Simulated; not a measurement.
# AuY, HSE06: a self-consistent calculation at fixed positions

Program: an electronic-structure code (development build), plane waves with its own PAW datasets. The cell is strained, with displaced atoms. It was generated, and needn't be a real material.

## Input

Lengths are in Å, energies in eV and positions fractional. Keys for the starting density, mixing and convergence are left out.

```yaml
crystal:
  lattice:
    - [3.537941, -0.074095, -0.009896]
    - [-0.074095, 3.582339, -0.025758]
    - [-0.009896, -0.025758, 3.605032]
  atoms:
    - { symbol: Au, position: [0.982055, 0.969894, 0.02576] }
    - { symbol: "Y", position: [0.496624, 0.542205, 0.498043] }
kpoints:
  mp_grid: { grid: [3, 3, 3], shift: [0, 0, 0] }
magnetization:
  spin_polarized: false
scf:
  occupations: { method: gaussian, width: 0.2013 }
hamiltonian:
  pseudopotentials: { kind: paw }
  xc: hse06
basis:
  ecutwfc: 420
```

## Result

The hybrid ran on the mesh above. Its free energy and density were then corrected to a 5×5×5 mesh, by adding the change that a PBE run showed between the two meshes.

- Free energy: -17004.8617 eV per cell, -8502.4309 eV per atom (its zero depends on the PAW datasets)
- Valence electrons: 30
- k-points at the start of the run: 14
- Spin: not polarised

Electrons near each atom are the smooth valence density's integral over a sphere (radii in Å: Au 1.40, Y 1.40). The spheres may overlap, only waves up to 11 Å⁻¹ are summed, and the values aren't ionic charges.

| Atom | Electrons |
|---|---|
| Au 1 | 17.96 |
| Y 2 | 8.84 |

Long-wave Fourier components of the smooth valence density, as its integral over the cell times exp(-iG·r), in electrons:

| h k l | d, Å | Re | Im |
|---|---|---|---|
| 0 0 1 | 3.605 | 7.07 | -2.28 |
| 0 1 0 | 3.580 | 7.22 | 4.22 |
| 1 0 0 | 3.536 | 7.14 | 1.39 |
| 1 -1 0 | 2.570 | 14.1 | 0.43 |
| 0 1 -1 | 2.559 | 13.4 | 2.28 |
| 1 0 -1 | 2.532 | 13.6 | 2.71 |
| 0 1 1 | 2.522 | 13.8 | -0.76 |
| 1 0 1 | 2.517 | 13.9 | -0.33 |
| 1 1 0 | 2.465 | 13.0 | 1.87 |
| 1 -1 1 | 2.098 | 4.26 | -2.71 |
| 1 -1 -1 | 2.086 | 4.39 | -0.22 |
| 1 1 -1 | 2.048 | 3.51 | 4.01 |
| 1 1 1 | 2.021 | 4.13 | 1.67 |
| 0 0 2 | 1.802 | 7.68 | -1.80 |

This state isn't known to be the ground state.
